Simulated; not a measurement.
# Fe, a composed functional: a self-consistent calculation at fixed positions

Program: an electronic-structure code (development build), plane waves with its own PAW datasets. The cell matches entry 7204807 of the Crystallography Open Database, at 0.910 times its volume per atom.

## Input

Lengths are in Å, energies in eV and positions fractional. Keys for the starting density, mixing and convergence are left out.

```yaml
crystal:
  lattice:
    - [0.0, 1.75523, 1.75523]
    - [1.75523, 0.0, 1.75523]
    - [1.75523, 1.75523, 0.0]
  atoms:
    - { symbol: Fe, position: [0.0, 0.0, 0.0] }
kpoints:
  mp_grid: { grid: [6, 6, 6], shift: [0, 0, 0] }
magnetization:
  spin_polarized: false
scf:
  occupations: { method: fermi_dirac, width: 0.0577 }
hamiltonian:
  pseudopotentials: { kind: paw }
  xc:
    exchange: pbe
    correlation: pbe
    exx: { coeff: 0.28, omega: 0.112 }
basis:
  ecutwfc: 420
```

## Result

The hybrid ran on the mesh above. Its free energy and density were then corrected to a 9×9×9 mesh, by adding the change that a PBE run showed between the two meshes.

- Free energy: -4476.7164 eV per cell, -4476.7164 eV per atom (its zero depends on the PAW datasets)
- Valence electrons: 16
- k-points at the start of the run: 16
- Spin: not polarised

Electrons near each atom are the smooth valence density's integral over a sphere (radii in Å: Fe 1.40). The spheres may overlap, only waves up to 11 Å⁻¹ are summed, and the values aren't ionic charges.

| Atom | Electrons |
|---|---|
| Fe 1 | 16.24 |

Long-wave Fourier components of the smooth valence density, as its integral over the cell times exp(-iG·r), in electrons:

| h k l | d, Å | Re | Im |
|---|---|---|---|
| 0 1 0 | 2.027 | 8.43 | 0.00 |
| 1 0 0 | 2.027 | 8.43 | 0.00 |
| 0 0 1 | 2.027 | 8.43 | 0.00 |
| 1 1 1 | 2.027 | 8.43 | 0.00 |
| 0 1 1 | 1.755 | 7.25 | 0.00 |
| 1 0 1 | 1.755 | 7.25 | 0.00 |
| 1 1 0 | 1.755 | 7.25 | 0.00 |
| 1 -1 0 | 1.241 | 4.23 | 0.00 |
| 0 1 -1 | 1.241 | 4.23 | 0.00 |
| 1 0 -1 | 1.241 | 4.23 | 0.00 |
| 1 2 1 | 1.241 | 4.23 | 0.00 |
| 2 1 1 | 1.241 | 4.23 | 0.00 |
| 1 1 2 | 1.241 | 4.23 | 0.00 |
| 0 2 1 | 1.058 | 2.93 | 0.00 |

This state isn't known to be the ground state.
